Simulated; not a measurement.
# ScMg, PBEsol: a self-consistent calculation at fixed positions

Program: an electronic-structure code (development build), plane waves with its own PAW datasets. The cell is a known structure type with other elements put in, then strained and with its atoms displaced. It was generated, and needn't be a real material.

## Input

Lengths are in Å, energies in eV and positions fractional. Keys for the starting density, mixing and convergence are left out.

```yaml
crystal:
  lattice:
    - [3.658566, 0.005374, 0.01429]
    - [0.005374, 3.657485, 0.011465]
    - [0.01429, 0.011465, 3.67937]
  atoms:
    - { symbol: Sc, position: [0.496577, 0.527225, 0.498998] }
    - { symbol: Mg, position: [0.049737, 0.981119, 0.973984] }
kpoints:
  mp_grid: { grid: [5, 5, 5], shift: [0.5, 0.5, 0.0] }
magnetization:
  spin_polarized: false
scf:
  occupations: { method: fermi_dirac }
  lower_state_search: "off"
hamiltonian:
  pseudopotentials: { kind: paw }
  xc: pbesol
basis:
  ecutwfc: 420
```

## Result

- Free energy: -4023.3391 eV per cell, -2011.6695 eV per atom (its zero depends on the PAW datasets)
- Energy extrapolated to zero smearing: -4023.2957 eV per cell
- Valence electrons: 21
- k-points at the start of the run: 63
- Spin: not polarised

Electrons near each atom are the smooth valence density's integral over a sphere (radii in Å: Sc 1.40, Mg 1.40). The spheres may overlap, only waves up to 11 Å⁻¹ are summed, and the values aren't ionic charges.

| Atom | Electrons |
|---|---|
| Sc 1 | 9.37 |
| Mg 2 | 8.97 |

Long-wave Fourier components of the smooth valence density, as its integral over the cell times exp(-iG·r), in electrons:

| h k l | d, Å | Re | Im |
|---|---|---|---|
| 0 0 1 | 3.679 | 0.35 | 1.23 |
| 1 0 0 | 3.659 | 0.09 | -2.56 |
| 0 1 0 | 3.657 | 0.52 | 2.17 |
| 1 0 1 | 2.604 | 12.0 | -0.83 |
| 0 1 1 | 2.602 | 11.8 | 0.94 |
| 1 1 0 | 2.590 | 11.9 | -2.09 |
| 0 1 -1 | 2.586 | 11.9 | -1.26 |
| 1 0 -1 | 2.584 | 11.3 | -2.94 |
| 1 -1 0 | 2.583 | 11.3 | -1.71 |
| 1 1 1 | 2.128 | 1.50 | 0.46 |
| 1 -1 1 | 2.115 | 1.34 | -2.44 |
| 1 -1 -1 | 2.113 | 0.53 | -4.12 |
| 1 1 -1 | 2.108 | 1.15 | -1.37 |
| 0 0 2 | 1.840 | 8.85 | 1.80 |

This state isn't known to be the ground state.
